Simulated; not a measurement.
# Pd4Pb2La4, PBE: a self-consistent calculation at fixed positions

Program: an electronic-structure code (development build), plane waves with its own PAW datasets. The cell is strained, with displaced atoms. It was generated, and needn't be a real material.

## Input

Lengths are in Å, energies in eV and positions fractional. Keys for the starting density, mixing and convergence are left out.

```yaml
crystal:
  lattice:
    - [8.068929, -0.192884, 0.031403]
    - [-0.192884, 8.246779, -0.124989]
    - [0.015536, -0.061836, 4.022506]
  atoms:
    - { symbol: Pd, position: [0.356863, 0.902798, 0.976828] }
    - { symbol: Pd, position: [0.136427, 0.382916, 0.026503] }
    - { symbol: Pd, position: [0.628327, 0.143609, 0.979092] }
    - { symbol: Pd, position: [0.874145, 0.615998, 0.003585] }
    - { symbol: Pb, position: [0.999415, 0.985092, 0.002765] }
    - { symbol: Pb, position: [0.514199, 0.464402, 0.995593] }
    - { symbol: La, position: [0.158412, 0.680503, 0.496717] }
    - { symbol: La, position: [0.328998, 0.153428, 0.423075] }
    - { symbol: La, position: [0.823467, 0.322655, 0.531702] }
    - { symbol: La, position: [0.64667, 0.846012, 0.494722] }
kpoints:
  mp_grid: { grid: [3, 3, 5], shift: [0.5, 0.5, 0.0] }
magnetization:
  spin_polarized: true
  magnetic_field: 188.16
scf:
  occupations: { method: fermi_dirac }
hamiltonian:
  pseudopotentials: { kind: paw }
  xc: pbe
basis:
  ecutwfc: 420
```

## Result

- Free energy: -76712.0495 eV per cell, -7671.2049 eV per atom (its zero depends on the PAW datasets)
- Energy extrapolated to zero smearing: -76711.9333 eV per cell
- Valence electrons: 144
- k-points at the start of the run: 23
- Spin: collinear, with every site's spin moment under 0.01 μB

Electrons near each atom are the smooth valence density's integral over a sphere (radii in Å: Pd 1.40, Pb 1.40, La 1.40). The spheres may overlap, only waves up to 11 Å⁻¹ are summed, and the values aren't ionic charges.

| Atom | Electrons |
|---|---|
| Pd 1 | 17.39 |
| Pd 2 | 17.22 |
| Pd 3 | 17.38 |
| Pd 4 | 17.24 |
| Pb 5 | 12.06 |
| Pb 6 | 12.06 |
| La 7 | 8.20 |
| La 8 | 8.29 |
| La 9 | 8.24 |
| La 10 | 8.16 |

Long-wave Fourier components of the smooth valence density, as its integral over the cell times exp(-iG·r), in electrons:

| h k l | d, Å | Re | Im |
|---|---|---|---|
| 0 1 0 | 8.237 | 2.00 | -5.22 |
| 1 0 0 | 8.062 | -0.04 | -0.87 |
| 1 -1 0 | 5.902 | -19.0 | -11.4 |
| 1 1 0 | 5.631 | -14.3 | 2.66 |
| 0 2 0 | 4.119 | 11.1 | 5.76 |
| 2 0 0 | 4.031 | 2.37 | -3.24 |
| 0 0 1 | 4.021 | 52.0 | -0.61 |
| 1 -2 0 | 3.740 | -22.1 | -2.30 |
| 2 -1 0 | 3.690 | 18.8 | 2.73 |
| 0 1 -1 | 3.657 | 0.13 | -6.74 |
| 1 0 1 | 3.608 | -3.40 | -3.50 |
| 1 2 0 | 3.600 | 23.4 | -7.45 |
| 1 0 -1 | 3.589 | 5.19 | 2.08 |
| 0 1 1 | 3.571 | -3.44 | -2.23 |

This state isn't known to be the ground state.
